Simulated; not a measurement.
# Cu4RhSn2S7, a composed functional: a self-consistent calculation at fixed positions

Program: an electronic-structure code (development build), plane waves with its own PAW datasets. The cell is a known structure type with other elements put in, at an estimated volume. It was generated, and needn't be a real material.

## Input

Lengths are in Å, energies in eV and positions fractional. Keys for the starting density, mixing and convergence are left out.

```yaml
crystal:
  lattice:
    - [0.0, 5.483855, 0.0]
    - [6.007129, -2.741928, 0.0]
    - [1.285491, 0.0, -8.439165]
  atoms:
    - { symbol: Cu, position: [0.84838, 0.28596, 0.06516] }
    - { symbol: Cu, position: [0.56242, 0.71404, 0.93484] }
    - { symbol: Cu, position: [0.42127, 0.42294, 0.35771] }
    - { symbol: Cu, position: [0.99833, 0.57706, 0.64229] }
    - { symbol: Rh, position: [0.72, 0.0, 0.5] }
    - { symbol: Sn, position: [0.15374, 0.85048, 0.21629] }
    - { symbol: Sn, position: [0.30326, 0.14952, 0.78371] }
    - { symbol: S, position: [0.9789, 0.0, 0.0] }
    - { symbol: S, position: [0.52764, 0.13668, 0.28209] }
    - { symbol: S, position: [0.39096, 0.86332, 0.71791] }
    - { symbol: S, position: [0.2366, 0.5678, 0.1469] }
    - { symbol: S, position: [0.6688, 0.4322, 0.8531] }
    - { symbol: S, position: [0.82728, 0.71376, 0.4182] }
    - { symbol: S, position: [0.11352, 0.28624, 0.5818] }
kpoints:
  mp_grid: { grid: [4, 3, 2], shift: [0.0, 0.0, 0.5] }
magnetization:
  spin_polarized: false
scf:
  occupations: { method: fermi_dirac }
  lower_state_search: "off"
hamiltonian:
  pseudopotentials: { kind: paw }
  xc: { exchange: rpw86, correlation: lda }
basis:
  ecutwfc: 420
```

## Result

- Free energy: -52033.7905 eV per cell, -3716.6993 eV per atom (its zero depends on the PAW datasets)
- Energy extrapolated to zero smearing: -52033.6513 eV per cell
- Valence electrons: 163
- k-points at the start of the run: 12
- Spin: not polarised

Electrons near each atom are the smooth valence density's integral over a sphere (radii in Å: Cu 1.40, Rh 1.40, Sn 1.40, S 1.32). The spheres may overlap, only waves up to 11 Å⁻¹ are summed, and the values aren't ionic charges.

| Atom | Electrons |
|---|---|
| Cu 1 | 18.62 |
| Cu 2 | 18.62 |
| Cu 3 | 18.60 |
| Cu 4 | 18.60 |
| Rh 5 | 16.25 |
| Sn 6 | 12.74 |
| Sn 7 | 12.74 |
| S 8 | 5.60 |
| S 9 | 5.59 |
| S 10 | 5.59 |
| S 11 | 5.60 |
| S 12 | 5.60 |
| S 13 | 5.58 |
| S 14 | 5.58 |

Long-wave Fourier components of the smooth valence density, as its integral over the cell times exp(-iG·r), in electrons:

| h k l | d, Å | Re | Im |
|---|---|---|---|
| 0 0 1 | 8.439 | 0.41 | 0.00 |
| 0 1 0 | 5.939 | -10.1 | 0.00 |
| 0 1 1 | 5.242 | -7.05 | 0.00 |
| 1 -1 0 | 4.979 | -3.66 | 5.99 |
| 1 0 0 | 4.979 | -3.66 | 5.99 |
| 0 1 -1 | 4.545 | 8.49 | 0.00 |
| 1 -1 -1 | 4.412 | -5.31 | 10.5 |
| 1 0 1 | 4.412 | -5.31 | 10.5 |
| 0 0 2 | 4.220 | 8.63 | 0.00 |
| 1 -1 1 | 4.174 | -1.35 | 0.94 |
| 1 0 -1 | 4.174 | -1.35 | 0.94 |
| 0 1 2 | 3.714 | 0.81 | 0.00 |
| 1 -1 -2 | 3.324 | 4.14 | -9.00 |
| 1 0 2 | 3.324 | 4.14 | -9.00 |

This state isn't known to be the ground state.
